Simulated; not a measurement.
# SbAgCs2Cl6, ωPBEh: a self-consistent calculation at fixed positions

Program: an electronic-structure code (development build), plane waves with its own PAW datasets. The cell is a known structure type with other elements put in, at an estimated volume. It was generated, and needn't be a real material.

## Input

Lengths are in Å, energies in eV and positions fractional. Keys for the starting density, mixing and convergence are left out.

```yaml
crystal:
  lattice:
    - [0.0, 5.410132, 5.410132]
    - [5.410132, 0.0, 5.410132]
    - [5.410132, 5.410132, 0.0]
  atoms:
    - { symbol: Sb, position: [0.0, 0.0, 0.0] }
    - { symbol: Ag, position: [0.5, 0.5, 0.5] }
    - { symbol: Cs, position: [0.75, 0.75, 0.75] }
    - { symbol: Cs, position: [0.25, 0.25, 0.25] }
    - { symbol: Cl, position: [0.7522, 0.7522, 0.2478] }
    - { symbol: Cl, position: [0.2478, 0.2478, 0.7522] }
    - { symbol: Cl, position: [0.2478, 0.7522, 0.7522] }
    - { symbol: Cl, position: [0.7522, 0.2478, 0.2478] }
    - { symbol: Cl, position: [0.7522, 0.2478, 0.7522] }
    - { symbol: Cl, position: [0.2478, 0.7522, 0.2478] }
kpoints:
  mp_grid: { grid: [2, 2, 2], shift: [0, 0, 0] }
magnetization:
  spin_polarized: false
scf:
  occupations: { method: cold, width: 0.0148 }
hamiltonian:
  pseudopotentials: { kind: paw }
  xc: wpbeh
basis:
  ecutwfc: 420
```

## Result

The hybrid ran on the mesh above. Its free energy and density were then corrected to a 3×3×3 mesh, by adding the change that a PBE run showed between the two meshes.

- Free energy: -31918.5621 eV per cell, -3191.8562 eV per atom (its zero depends on the PAW datasets)
- Valence electrons: 94
- k-points at the start of the run: 3
- Spin: not polarised

Electrons near each atom are the smooth valence density's integral over a sphere (radii in Å: Sb 1.40, Ag 1.40, Cs 1.40, Cl 1.28). The spheres may overlap, only waves up to 11 Å⁻¹ are summed, and the values aren't ionic charges.

| Atom | Electrons |
|---|---|
| Sb 1 | 12.70 |
| Ag 2 | 17.86 |
| Cs 3 | 6.66 |
| Cs 4 | 6.66 |
| Cl 5 | 6.21 |
| Cl 6 | 6.21 |
| Cl 7 | 6.21 |
| Cl 8 | 6.21 |
| Cl 9 | 6.21 |
| Cl 10 | 6.21 |

Long-wave Fourier components of the smooth valence density, as its integral over the cell times exp(-iG·r), in electrons:

| h k l | d, Å | Re | Im |
|---|---|---|---|
| 0 0 1 | 6.247 | -3.86 | 0.00 |
| 0 1 0 | 6.247 | -3.86 | 0.00 |
| 1 0 0 | 6.247 | -3.86 | 0.00 |
| 1 1 1 | 6.247 | -3.86 | 0.00 |
| 0 1 1 | 5.410 | 27.8 | 0.00 |
| 1 0 1 | 5.410 | 27.8 | 0.00 |
| 1 1 0 | 5.410 | 27.8 | 0.00 |
| 0 1 -1 | 3.825 | 24.3 | 0.00 |
| 1 0 -1 | 3.825 | 24.3 | 0.00 |
| 1 -1 0 | 3.825 | 24.3 | 0.00 |
| 1 2 1 | 3.825 | 24.3 | 0.00 |
| 2 1 1 | 3.825 | 24.3 | 0.00 |
| 1 1 2 | 3.825 | 24.3 | 0.00 |
| 0 2 1 | 3.262 | -4.22 | 0.00 |

This state isn't known to be the ground state.
